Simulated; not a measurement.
# FeBr2, r2SCAN: a self-consistent calculation at fixed positions

Program: an electronic-structure code (development build), plane waves with its own PAW datasets. The cell is a known structure type with other elements put in, at an estimated volume. It was generated, and needn't be a real material.

## Input

Lengths are in Å, energies in eV and positions fractional. Keys for the starting density, mixing and convergence are left out.

```yaml
crystal:
  lattice:
    - [3.802082, 0.0, 0.0]
    - [-1.901041, 3.292703, 0.0]
    - [0.0, 0.0, 6.160966]
  atoms:
    - { symbol: Fe, position: [0.0, 0.0, 0.0] }
    - { symbol: Br, position: [0.33333, 0.66667, 0.25] }
    - { symbol: Br, position: [0.66667, 0.33333, 0.75] }
kpoints:
  mp_grid: { grid: [6, 6, 3], shift: [0.0, 0.0, 0.0] }
magnetization:
  spin_polarized: false
scf:
  occupations: { method: methfessel_paxton, width: 0.0475 }
  lower_state_search: "off"
hamiltonian:
  pseudopotentials: { kind: paw }
  xc: r2scan
basis:
  ecutwfc: 500
```

## Result

- Free energy: -10071.8352 eV per cell, -3357.2784 eV per atom (its zero depends on the PAW datasets)
- Energy extrapolated to zero smearing: -10071.8352 eV per cell
- Valence electrons: 30
- k-points at the start of the run: 17
- Spin: not polarised

Electrons near each atom are the smooth valence density's integral over a sphere (radii in Å: Fe 1.40, Br 1.40). The spheres may overlap, only waves up to 11 Å⁻¹ are summed, and the values aren't ionic charges.

| Atom | Electrons |
|---|---|
| Fe 1 | 15.06 |
| Br 2 | 6.05 |
| Br 3 | 6.05 |

Long-wave Fourier components of the smooth valence density, as its integral over the cell times exp(-iG·r), in electrons:

| h k l | d, Å | Re | Im |
|---|---|---|---|
| 0 0 1 | 6.161 | 14.5 | 0.00 |
| 0 1 0 | 3.293 | 8.60 | 0.00 |
| 1 0 0 | 3.293 | 8.60 | 0.00 |
| 1 -1 0 | 3.293 | 8.60 | 0.00 |
| 0 0 2 | 3.080 | 5.60 | 0.00 |
| 0 1 1 | 2.904 | 15.7 | 0.00 |
| 0 1 -1 | 2.904 | 6.53 | 0.00 |
| 1 0 1 | 2.904 | 6.53 | 0.00 |
| 1 0 -1 | 2.904 | 15.7 | 0.00 |
| 1 -1 1 | 2.904 | 15.7 | 0.00 |
| 1 -1 -1 | 2.904 | 6.53 | 0.00 |
| 0 1 2 | 2.249 | 10.7 | 0.00 |
| 0 1 -2 | 2.249 | 10.7 | 0.00 |
| 1 0 2 | 2.249 | 10.7 | 0.00 |

This state isn't known to be the ground state.
